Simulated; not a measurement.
# TiNaS2, a composed functional: a self-consistent calculation at fixed positions

Program: an electronic-structure code (development build), plane waves with its own PAW datasets. The cell is strained, with displaced atoms. It was generated, and needn't be a real material.

## Input

Lengths are in Å, energies in eV and positions fractional. Keys for the starting density, mixing and convergence are left out.

```yaml
crystal:
  lattice:
    - [1.668723, 3.014266, 0.004449]
    - [-1.739385, 3.055062, 0.010016]
    - [-1.726838, 1.048464, 6.925245]
  atoms:
    - { symbol: Ti, position: [0.021237, 0.963385, 0.001326], spin: 1.0 }
    - { symbol: Na, position: [0.499588, 0.017962, 0.485092] }
    - { symbol: S, position: [0.279656, 0.444512, 0.836208] }
    - { symbol: S, position: [0.747081, 0.515707, 0.192801] }
kpoints:
  mp_grid: { grid: [6, 6, 3], shift: [0, 0, 0] }
magnetization:
  spin_polarized: true
scf:
  occupations: { method: fermi_dirac }
hamiltonian:
  pseudopotentials: { kind: paw }
  xc:
    exchange: pbe
    correlation: pbe
    exx: { coeff: 0.144, omega: 0.312 }
basis:
  ecutwfc: 420
```

## Result

- Free energy: -5795.2911 eV per cell, -1448.8228 eV per atom (its zero depends on the PAW datasets)
- Energy extrapolated to zero smearing: -5795.2721 eV per cell
- Valence electrons: 33
- k-points at the start of the run: 56
- Spin: collinear
- Total spin moment of the cell: about 0.9 μB

Electrons near each atom are the smooth valence density's integral over a sphere (radii in Å: Ti 1.40, Na 1.40, S 1.32). The spheres may overlap, only waves up to 11 Å⁻¹ are summed, and the values aren't ionic charges. The spin moments are the program's own, from other spheres that don't overlap.

| Atom | Electrons | Spin moment, μB |
|---|---|---|
| Ti 1 | 11.45 | 0.56 |
| Na 2 | 8.25 | 0.01 |
| S 3 | 5.66 | 0.00 |
| S 4 | 5.57 | -0.01 |

Long-wave Fourier components of the smooth valence density, as its integral over the cell times exp(-iG·r), in electrons:

| h k l | d, Å | Re | Im |
|---|---|---|---|
| 0 0 1 | 6.920 | 6.99 | -1.30 |
| 0 0 2 | 3.460 | 10.8 | 1.95 |
| 1 1 0 | 3.000 | 0.01 | 1.42 |
| 0 1 1 | 2.973 | -0.76 | 1.70 |
| 1 1 1 | 2.916 | 8.83 | 0.80 |
| 1 0 0 | 2.912 | -0.03 | -0.93 |
| 0 1 0 | 2.879 | 8.53 | 0.27 |
| 1 0 -1 | 2.830 | 8.82 | -1.52 |
| 1 1 -1 | 2.614 | 16.0 | -0.12 |
| 0 1 2 | 2.604 | 15.7 | 1.64 |
| 1 0 1 | 2.559 | 15.6 | -0.88 |
| 1 1 2 | 2.455 | -2.42 | 0.38 |
| 0 1 -1 | 2.427 | -2.12 | 2.23 |
| 1 0 -2 | 2.401 | -2.31 | 0.17 |

This state isn't known to be the ground state.
